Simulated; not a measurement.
# NaF3Co, a composed functional: a self-consistent calculation at fixed positions

Program: an electronic-structure code (development build), plane waves with its own PAW datasets. The cell is a known structure type with other elements put in, then strained and with its atoms displaced. It was generated, and needn't be a real material.

## Input

Lengths are in Å, energies in eV and positions fractional. Keys for the starting density, mixing and convergence are left out.

```yaml
crystal:
  lattice:
    - [3.807158, 0.003847, 0.036809]
    - [0.003847, 3.763244, -0.099554]
    - [0.036809, -0.099554, 3.819281]
  atoms:
    - { symbol: Na, position: [0.007775, 0.036388, 0.966134] }
    - { symbol: F, position: [0.014734, 0.452236, 0.467702] }
    - { symbol: F, position: [0.521548, 0.96653, 0.567289] }
    - { symbol: F, position: [0.493455, 0.469693, 0.963519] }
    - { symbol: Co, position: [0.61424, 0.462218, 0.498176], spin: 3.0 }
kpoints:
  mp_grid: { grid: [5, 5, 5], shift: [0, 0, 0] }
magnetization:
  spin_polarized: true
scf:
  occupations: { method: fermi_dirac }
hamiltonian:
  pseudopotentials: { kind: paw }
  xc: { preset: r2scan0, exx: 0.059 }
basis:
  ecutwfc: 500
```

## Result

- Free energy: -9049.5934 eV per cell, -1809.9187 eV per atom (its zero depends on the PAW datasets)
- Energy extrapolated to zero smearing: -9049.5934 eV per cell
- Valence electrons: 47
- k-points at the start of the run: 63
- Spin: collinear
- Total spin moment of the cell: about 3.0 μB

Electrons near each atom are the smooth valence density's integral over a sphere (radii in Å: Na 1.40, F 0.96, Co 1.39). The spheres may overlap, only waves up to 11 Å⁻¹ are summed, and the values aren't ionic charges. The spin moments are the program's own, from other spheres that don't overlap.

| Atom | Electrons | Spin moment, μB |
|---|---|---|
| Na 1 | 8.24 | 0.00 |
| F 2 | 7.06 | 0.11 |
| F 3 | 6.82 | 0.09 |
| F 4 | 6.83 | 0.09 |
| Co 5 | 18.67 | 2.18 |

Long-wave Fourier components of the smooth valence density, as its integral over the cell times exp(-iG·r), in electrons:

| h k l | d, Å | Re | Im |
|---|---|---|---|
| 0 0 1 | 3.815 | -12.2 | 4.05 |
| 1 0 0 | 3.807 | -9.28 | 8.70 |
| 0 1 0 | 3.759 | -12.1 | -6.54 |
| 0 1 -1 | 2.751 | 13.2 | -2.50 |
| 1 0 1 | 2.721 | 9.50 | -11.4 |
| 1 1 0 | 2.679 | 11.3 | -7.50 |
| 1 -1 0 | 2.671 | 8.46 | -5.51 |
| 1 0 -1 | 2.669 | 9.80 | -5.59 |
| 0 1 1 | 2.610 | 12.3 | 4.21 |
| 1 -1 1 | 2.242 | 11.3 | 7.17 |
| 1 1 -1 | 2.217 | 8.67 | 4.44 |
| 1 1 1 | 2.168 | 8.51 | 6.51 |
| 1 -1 -1 | 2.138 | 11.7 | 4.55 |
| 0 0 2 | 1.907 | 23.4 | 2.72 |

This state isn't known to be the ground state. A hybrid can settle in a wrong state on a partly filled d or f shell, so these values are doubtful.
